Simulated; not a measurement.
# Zn4Th, PBE: a self-consistent calculation at fixed positions

Program: an electronic-structure code (development build), plane waves with its own PAW datasets. The cell matches entry 1539781 of the Crystallography Open Database, at 1.000 times its volume per atom.

## Input

Lengths are in Å, energies in eV and positions fractional. Keys for the starting density, mixing and convergence are left out.

```yaml
crystal:
  lattice:
    - [0.0, 4.273126, 0.0]
    - [4.273126, 0.0, 0.0]
    - [2.136563, 2.136563, -5.179653]
  atoms:
    - { symbol: Zn, position: [0.75, 0.25, 0.5] }
    - { symbol: Zn, position: [0.25, 0.75, 0.5] }
    - { symbol: Zn, position: [0.38, 0.38, 0.24] }
    - { symbol: Zn, position: [0.62, 0.62, 0.76] }
    - { symbol: Th, position: [0.0, 0.0, 0.0] }
kpoints:
  mp_grid: { grid: [5, 5, 4], shift: [0.0, 0.0, 0.0] }
magnetization:
  spin_polarized: false
scf:
  occupations: { method: gaussian, width: 0.0184 }
  lower_state_search: "off"
hamiltonian:
  pseudopotentials: { kind: paw }
  xc: pbe
basis:
  ecutwfc: 420
```

## Result

- Free energy: -26511.1801 eV per cell, -5302.2360 eV per atom (its zero depends on the PAW datasets)
- Energy extrapolated to zero smearing: -26511.1798 eV per cell
- Valence electrons: 60
- k-points at the start of the run: 33
- Spin: not polarised

Electrons near each atom are the smooth valence density's integral over a sphere (radii in Å: Zn 1.40, Th 1.40). The spheres may overlap, only waves up to 11 Å⁻¹ are summed, and the values aren't ionic charges.

| Atom | Electrons |
|---|---|
| Zn 1 | 11.40 |
| Zn 2 | 11.40 |
| Zn 3 | 11.54 |
| Zn 4 | 11.54 |
| Th 5 | 8.39 |

Long-wave Fourier components of the smooth valence density, as its integral over the cell times exp(-iG·r), in electrons:

| h k l | d, Å | Re | Im |
|---|---|---|---|
| 0 0 1 | 5.180 | -11.7 | 0.00 |
| 0 1 0 | 3.950 | -8.14 | 0.00 |
| 0 1 1 | 3.950 | -8.15 | 0.00 |
| 1 0 0 | 3.950 | -8.14 | 0.00 |
| 1 0 1 | 3.950 | -8.15 | 0.00 |
| 1 1 1 | 3.022 | 3.66 | 0.00 |
| 1 -1 0 | 3.022 | 3.66 | 0.00 |
| 0 1 2 | 2.686 | 13.0 | 0.00 |
| 0 1 -1 | 2.686 | 13.0 | 0.00 |
| 1 0 2 | 2.686 | 13.0 | 0.00 |
| 1 0 -1 | 2.686 | 13.0 | 0.00 |
| 1 1 0 | 2.610 | 19.1 | 0.00 |
| 1 1 2 | 2.610 | 19.1 | 0.00 |
| 1 -1 1 | 2.610 | 19.1 | 0.00 |

This state isn't known to be the ground state.
